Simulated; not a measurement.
# Ga2O6La2, PBE: a self-consistent calculation at fixed positions

Program: an electronic-structure code (development build), plane waves with its own PAW datasets. The cell matches entry 1521187 of the Crystallography Open Database, at 1.039 times its volume per atom.

## Input

Lengths are in Å, energies in eV and positions fractional. Keys for the starting density, mixing and convergence are left out.

```yaml
crystal:
  lattice:
    - [2.807244, 1.620766, 4.535429]
    - [-2.807244, 1.620766, 4.535429]
    - [0.0, -3.241521, 4.535429]
  atoms:
    - { symbol: Ga, position: [0.0, 0.0, 0.0] }
    - { symbol: Ga, position: [0.5, 0.5, 0.5] }
    - { symbol: O, position: [0.8048, 0.6952, 0.25] }
    - { symbol: O, position: [0.25, 0.8048, 0.6952] }
    - { symbol: O, position: [0.6952, 0.25, 0.8048] }
    - { symbol: O, position: [0.1952, 0.3048, 0.75] }
    - { symbol: O, position: [0.75, 0.1952, 0.3048] }
    - { symbol: O, position: [0.3048, 0.75, 0.1952] }
    - { symbol: La, position: [0.25, 0.25, 0.25] }
    - { symbol: La, position: [0.75, 0.75, 0.75] }
kpoints:
  mp_grid: { grid: [4, 4, 4], shift: [0.0, 0.0, 0.0] }
magnetization:
  spin_polarized: false
scf:
  occupations: { method: fermi_dirac }
  lower_state_search: "off"
hamiltonian:
  pseudopotentials: { kind: paw }
  xc: pbe
basis:
  ecutwfc: 420
```

## Result

- Free energy: -23482.3587 eV per cell, -2348.2359 eV per atom (its zero depends on the PAW datasets)
- Energy extrapolated to zero smearing: -23482.3587 eV per cell
- Valence electrons: 84
- k-points at the start of the run: 13
- Spin: not polarised

Electrons near each atom are the smooth valence density's integral over a sphere (radii in Å: Ga 1.40, O 0.95, La 1.40). The spheres may overlap, only waves up to 11 Å⁻¹ are summed, and the values aren't ionic charges.

| Atom | Electrons |
|---|---|
| Ga 1 | 12.80 |
| Ga 2 | 12.80 |
| O 3 | 5.71 |
| O 4 | 5.71 |
| O 5 | 5.71 |
| O 6 | 5.71 |
| O 7 | 5.71 |
| O 8 | 5.71 |
| La 9 | 8.12 |
| La 10 | 8.12 |

Long-wave Fourier components of the smooth valence density, as its integral over the cell times exp(-iG·r), in electrons:

| h k l | d, Å | Re | Im |
|---|---|---|---|
| 0 1 1 | 3.956 | 17.8 | 0.00 |
| 1 0 1 | 3.956 | 17.8 | 0.00 |
| 1 1 0 | 3.956 | 17.8 | 0.00 |
| 0 1 -1 | 2.807 | 14.8 | 0.00 |
| 1 0 -1 | 2.807 | 14.8 | 0.00 |
| 1 -1 0 | 2.807 | 14.8 | 0.00 |
| 1 1 2 | 2.787 | 16.7 | 0.00 |
| 1 2 1 | 2.787 | 16.7 | 0.00 |
| 2 1 1 | 2.787 | 16.7 | 0.00 |
| 0 1 2 | 2.387 | 9.91 | 0.00 |
| 1 0 2 | 2.387 | -9.91 | 0.00 |
| 0 2 1 | 2.387 | -9.91 | 0.00 |
| 2 0 1 | 2.387 | 9.91 | 0.00 |
| 1 2 0 | 2.387 | 9.91 | 0.00 |

This state isn't known to be the ground state.
